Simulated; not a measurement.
# S2Na4, revPBE: a self-consistent calculation at fixed positions

Program: an electronic-structure code (development build), plane waves with its own PAW datasets. The cell is strained, with displaced atoms. It was generated, and needn't be a real material.

## Input

Lengths are in Å, energies in eV and positions fractional. Keys for the starting density, mixing and convergence are left out.

```yaml
crystal:
  lattice:
    - [-3.204017, -0.020689, 3.208785]
    - [3.230292, 0.020253, 3.235061]
    - [0.040943, 6.467673, -0.000436]
  atoms:
    - { symbol: S, position: [0.034982, 0.960495, 0.987975] }
    - { symbol: S, position: [0.518675, 0.50078, 0.495381] }
    - { symbol: Na, position: [0.035824, 0.479723, 0.221296] }
    - { symbol: Na, position: [0.530619, 0.984915, 0.753023] }
    - { symbol: Na, position: [0.029621, 0.501348, 0.732767] }
    - { symbol: Na, position: [0.456434, 0.973974, 0.285731] }
kpoints:
  mp_grid: { grid: [4, 4, 3], shift: [0.0, 0.5, 0.0] }
magnetization:
  spin_polarized: false
scf:
  occupations: { method: cold, width: 0.0778 }
  lower_state_search: "off"
hamiltonian:
  pseudopotentials: { kind: paw }
  xc: revpbe
basis:
  ecutwfc: 420
```

## Result

- Free energy: -7768.6856 eV per cell, -1294.7809 eV per atom (its zero depends on the PAW datasets)
- Energy extrapolated to zero smearing: -7768.6856 eV per cell
- Valence electrons: 48
- k-points at the start of the run: 24
- Spin: not polarised

Electrons near each atom are the smooth valence density's integral over a sphere (radii in Å: S 1.32, Na 1.40). The spheres may overlap, only waves up to 11 Å⁻¹ are summed, and the values aren't ionic charges.

| Atom | Electrons |
|---|---|
| S 1 | 5.37 |
| S 2 | 5.38 |
| Na 3 | 8.34 |
| Na 4 | 8.35 |
| Na 5 | 8.36 |
| Na 6 | 8.38 |

Long-wave Fourier components of the smooth valence density, as its integral over the cell times exp(-iG·r), in electrons:

| h k l | d, Å | Re | Im |
|---|---|---|---|
| 0 0 1 | 6.467 | -1.07 | 0.55 |
| 0 1 0 | 4.572 | -0.22 | 2.22 |
| 1 0 0 | 4.534 | 0.01 | -4.17 |
| 0 1 1 | 3.749 | 4.95 | 1.00 |
| 1 0 -1 | 3.729 | 12.8 | -1.16 |
| 0 1 -1 | 3.718 | 6.02 | -0.01 |
| 1 0 1 | 3.697 | 5.79 | -0.73 |
| 0 0 2 | 3.234 | -20.0 | -0.02 |
| 1 1 0 | 3.222 | -20.5 | -0.52 |
| 1 -1 0 | 3.217 | -20.8 | 3.05 |
| 1 -1 -1 | 2.895 | 2.07 | -0.19 |
| 1 1 -1 | 2.884 | 4.73 | 1.56 |
| 1 1 1 | 2.884 | -3.26 | 0.37 |
| 1 -1 1 | 2.866 | -0.74 | -0.59 |

This state isn't known to be the ground state.
